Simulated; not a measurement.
# CeC4O4, a composed functional: a self-consistent calculation at fixed positions

Program: an electronic-structure code (development build), plane waves with its own PAW datasets. The system is an isolated atom, molecule or cluster in a periodic box.

## Input

Lengths are in Å, energies in eV and positions fractional. Keys for the starting density, mixing and convergence are left out.

```yaml
crystal:
  lattice:
    - [14.196705, 0.0, 0.0]
    - [0.0, 14.381157, 0.0]
    - [0.0, 0.0, 14.088656]
  atoms:
    - { symbol: Ce, position: [0.558180641, 0.468311179, 0.482666321], spin: 1 }
    - { symbol: C, position: [0.373401262, 0.447696011, 0.529624802] }
    - { symbol: O, position: [0.289580708, 0.444692201, 0.55198023] }
    - { symbol: C, position: [0.598735566, 0.64221911, 0.422425427] }
    - { symbol: O, position: [0.612637129, 0.714133441, 0.397444424] }
    - { symbol: C, position: [0.599225483, 0.337236388, 0.35769151] }
    - { symbol: O, position: [0.618053055, 0.285866559, 0.291801569] }
    - { symbol: C, position: [0.663799829, 0.43141747, 0.644858074] }
    - { symbol: O, position: [0.710419292, 0.421230627, 0.708198431] }
kpoints:
  mp_grid: { grid: [1, 1, 1], shift: [0.0, 0.0, 0.0] }
magnetization:
  spin_polarized: true
scf:
  occupations: { method: gaussian, width: 0.1182 }
hamiltonian:
  pseudopotentials: { kind: paw }
  xc:
    exchange: { pbe: { weight: 1.0, kappa: 1.277, mu: 0.212 } }
    correlation: lyp
basis:
  ecutwfc: 420
```

## Result

- Free energy: -9845.4366 eV per cell, -1093.9374 eV per atom (its zero depends on the PAW datasets)
- Energy extrapolated to zero smearing: -9845.4027 eV per cell
- Valence electrons: 52
- k-points at the start of the run: 1
- Spin: collinear
- Total spin moment of the cell: about 3.8 μB

Electrons near each atom are the smooth valence density's integral over a sphere (radii in Å: Ce 1.40, C 1.06, O 0.95). The spheres may overlap, only waves up to 11 Å⁻¹ are summed, and the values aren't ionic charges. The spin moments are the program's own, from other spheres that don't overlap.

| Atom | Electrons | Spin moment, μB |
|---|---|---|
| Ce 1 | 9.33 | 1.45 |
| C 2 | 4.31 | 0.06 |
| O 3 | 5.81 | 0.08 |
| C 4 | 4.95 | 0.03 |
| O 5 | 6.03 | 0.05 |
| C 6 | 4.40 | 0.06 |
| O 7 | 5.84 | 0.09 |
| C 8 | 4.87 | 0.03 |
| O 9 | 6.01 | 0.04 |

Long-wave Fourier components of the smooth valence density, as its integral over the cell times exp(-iG·r), in electrons:

| h k l | d, Å | Re | Im |
|---|---|---|---|
| 0 1 0 | 14.381 | -36.1 | -10.4 |
| 1 0 0 | 14.197 | -33.3 | 16.9 |
| 0 0 1 | 14.089 | -36.6 | -3.99 |
| 1 1 0 | 10.103 | 24.4 | -2.93 |
| 1 -1 0 | 10.103 | 19.7 | -12.9 |
| 0 1 1 | 10.064 | 28.5 | -1.07 |
| 0 1 -1 | 10.064 | 26.0 | 7.59 |
| 1 0 1 | 10.000 | 28.4 | 1.44 |
| 1 0 -1 | 10.000 | 21.0 | -14.4 |
| 1 1 1 | 8.210 | -12.6 | 0.20 |
| 1 1 -1 | 8.210 | -17.8 | 1.38 |
| 1 -1 1 | 8.210 | -20.0 | 1.14 |
| 1 -1 -1 | 8.210 | -21.2 | 4.59 |
| 0 2 0 | 7.191 | 8.93 | 16.9 |

This state isn't known to be the ground state.
